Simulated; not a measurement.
# SrNiZr2F11, a composed functional: a self-consistent calculation at fixed positions

Program: an electronic-structure code (development build), plane waves with its own PAW datasets. The cell is a known structure type with other elements put in, then strained and with its atoms displaced. It was generated, and needn't be a real material.

## Input

Lengths are in Å, energies in eV and positions fractional. Keys for the starting density, mixing and convergence are left out.

```yaml
crystal:
  lattice:
    - [4.500371, 3.317035, -0.014052]
    - [4.580885, -3.425617, -0.020789]
    - [3.465171, -0.048091, -6.949647]
  atoms:
    - { symbol: Sr, position: [0.993621, 0.994801, 0.007494] }
    - { symbol: Ni, position: [0.006542, 0.994483, 0.499552] }
    - { symbol: Zr, position: [0.49725, 0.506354, 0.76897] }
    - { symbol: Zr, position: [0.490358, 0.503753, 0.23703] }
    - { symbol: F, position: [0.510242, 0.498276, 0.495795] }
    - { symbol: F, position: [0.325882, 0.669937, 0.005608] }
    - { symbol: F, position: [0.670432, 0.325554, 0.000211] }
    - { symbol: F, position: [0.240816, 0.249054, 0.352096] }
    - { symbol: F, position: [0.753854, 0.761662, 0.651401] }
    - { symbol: F, position: [0.263298, 0.258443, 0.89259] }
    - { symbol: F, position: [0.738509, 0.724842, 0.111149] }
    - { symbol: F, position: [0.209604, 0.819282, 0.690783] }
    - { symbol: F, position: [0.187997, 0.782175, 0.311692] }
    - { symbol: F, position: [0.780188, 0.185071, 0.315068] }
    - { symbol: F, position: [0.803941, 0.227965, 0.680067] }
kpoints:
  mp_grid: { grid: [4, 4, 3], shift: [0.0, 0.0, 0.0] }
magnetization:
  spin_polarized: false
scf:
  occupations: { method: fermi_dirac }
  lower_state_search: "off"
hamiltonian:
  pseudopotentials: { kind: paw }
  xc:
    exchange: { pbe: { weight: 1.0, kappa: 1.278, mu: 0.1329 } }
    correlation: lda
basis:
  ecutwfc: 420
```

## Result

- Free energy: -26647.4094 eV per cell, -1776.4940 eV per atom (its zero depends on the PAW datasets)
- Energy extrapolated to zero smearing: -26647.2766 eV per cell
- Valence electrons: 129
- k-points at the start of the run: 26
- Spin: not polarised

Electrons near each atom are the smooth valence density's integral over a sphere (radii in Å: Sr 1.40, Ni 1.38, Zr 1.40, F 0.96). The spheres may overlap, only waves up to 11 Å⁻¹ are summed, and the values aren't ionic charges.

| Atom | Electrons |
|---|---|
| Sr 1 | 8.31 |
| Ni 2 | 17.74 |
| Zr 3 | 10.34 |
| Zr 4 | 10.51 |
| F 5 | 6.79 |
| F 6 | 6.84 |
| F 7 | 6.82 |
| F 8 | 6.75 |
| F 9 | 6.74 |
| F 10 | 6.81 |
| F 11 | 6.84 |
| F 12 | 6.75 |
| F 13 | 6.77 |
| F 14 | 6.75 |
| F 15 | 6.75 |

Long-wave Fourier components of the smooth valence density, as its integral over the cell times exp(-iG·r), in electrons:

| h k l | d, Å | Re | Im |
|---|---|---|---|
| 0 0 1 | 6.936 | -8.16 | -0.96 |
| 0 1 0 | 5.237 | -0.20 | 0.90 |
| 1 0 0 | 5.133 | 0.21 | -0.44 |
| 0 1 1 | 4.928 | -16.0 | 0.78 |
| 1 0 1 | 4.831 | -16.4 | -0.41 |
| 1 1 1 | 4.489 | -10.1 | -0.18 |
| 1 1 0 | 4.055 | 54.8 | 0.23 |
| 0 1 -1 | 3.693 | -12.5 | -0.34 |
| 1 0 -1 | 3.660 | -11.6 | -0.03 |
| 1 1 2 | 3.535 | 5.15 | -0.39 |
| 0 0 2 | 3.468 | 6.66 | -0.13 |
| 0 1 2 | 3.381 | 37.9 | -1.57 |
| 1 -1 0 | 3.371 | 35.7 | -1.63 |
| 1 0 2 | 3.346 | 38.1 | -0.53 |

This state isn't known to be the ground state.
